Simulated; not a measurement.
# Ga4Ni2Y, PBE +U: a self-consistent calculation at fixed positions

Program: an electronic-structure code (development build), plane waves with its own PAW datasets. The cell is a crystal's, with a point defect. It was generated, and needn't be a real material.

## Input

Lengths are in Å, energies in eV and positions fractional. Keys for the starting density, mixing and convergence are left out.

```yaml
crystal:
  lattice:
    - [4.136795, 0.017299, -0.041089]
    - [2.047355, -5.064387, -0.03496]
    - [0.065847, -0.018991, -6.617753]
  atoms:
    - { symbol: Ga, position: [0.34071, 0.293144, 0.929227] }
    - { symbol: Ga, position: [0.7099, 0.686187, 0.442387] }
    - { symbol: Ga, position: [0.672459, 0.692478, 0.047892] }
    - { symbol: Ga, position: [0.376928, 0.266855, 0.56903] }
    - { symbol: Ni, position: [0.760551, 0.417027, 0.759196] }
    - { symbol: Ni, position: [0.209757, 0.588825, 0.250208] }
    - { symbol: "Y", position: [0.108086, 0.850154, 0.731017] }
kpoints:
  mp_grid: { grid: [5, 4, 3], shift: [0.0, 0.5, 0.5] }
magnetization:
  spin_polarized: false
scf:
  occupations: { method: fermi_dirac, width: 0.0532 }
  lower_state_search: "off"
hamiltonian:
  pseudopotentials: { kind: paw }
  xc: pbe
  hubbard:
    projectors: all-electron-ortho-atomic
    sites: [{ species: Ni, l: d, u_eff: 2.15 }]
basis:
  ecutwfc: 420
```

## Result

- Free energy: -30659.6175 eV per cell, -4379.9454 eV per atom (its zero depends on the PAW datasets)
- Energy extrapolated to zero smearing: -30659.5963 eV per cell
- Valence electrons: 99
- k-points at the start of the run: 30
- Spin: not polarised

Electrons near each atom are the smooth valence density's integral over a sphere (radii in Å: Ga 1.40, Ni 1.38, Y 1.40). The spheres may overlap, only waves up to 11 Å⁻¹ are summed, and the values aren't ionic charges.

| Atom | Electrons |
|---|---|
| Ga 1 | 12.15 |
| Ga 2 | 12.14 |
| Ga 3 | 12.11 |
| Ga 4 | 12.10 |
| Ni 5 | 17.92 |
| Ni 6 | 17.62 |
| Y 7 | 8.88 |

Eigenvalues of the Hubbard occupation matrices (for one spin):

- Ni 5 3d: 0.87 0.89 0.89 0.90 0.93
- Ni 6 3d: 0.87 0.87 0.88 0.93 0.95

Long-wave Fourier components of the smooth valence density, as its integral over the cell times exp(-iG·r), in electrons:

| h k l | d, Å | Re | Im |
|---|---|---|---|
| 0 0 1 | 6.617 | 0.05 | 11.4 |
| 0 1 0 | 5.073 | -35.6 | 5.88 |
| 0 1 1 | 4.037 | 22.6 | 4.12 |
| 0 1 -1 | 4.014 | -27.5 | -5.03 |
| 1 0 0 | 3.841 | -10.2 | -0.52 |
| 1 1 0 | 3.819 | -10.4 | 4.25 |
| 1 0 1 | 3.346 | -13.4 | -1.68 |
| 1 1 1 | 3.337 | 15.0 | 4.13 |
| 0 0 2 | 3.308 | -7.06 | 1.34 |
| 1 0 -1 | 3.299 | 11.4 | 0.71 |
| 1 1 -1 | 3.278 | -14.1 | -9.53 |
| 0 1 2 | 2.779 | 13.4 | -5.96 |
| 0 1 -2 | 2.764 | 11.7 | 1.37 |
| 1 -1 0 | 2.629 | 14.6 | -14.2 |

This state isn't known to be the ground state.
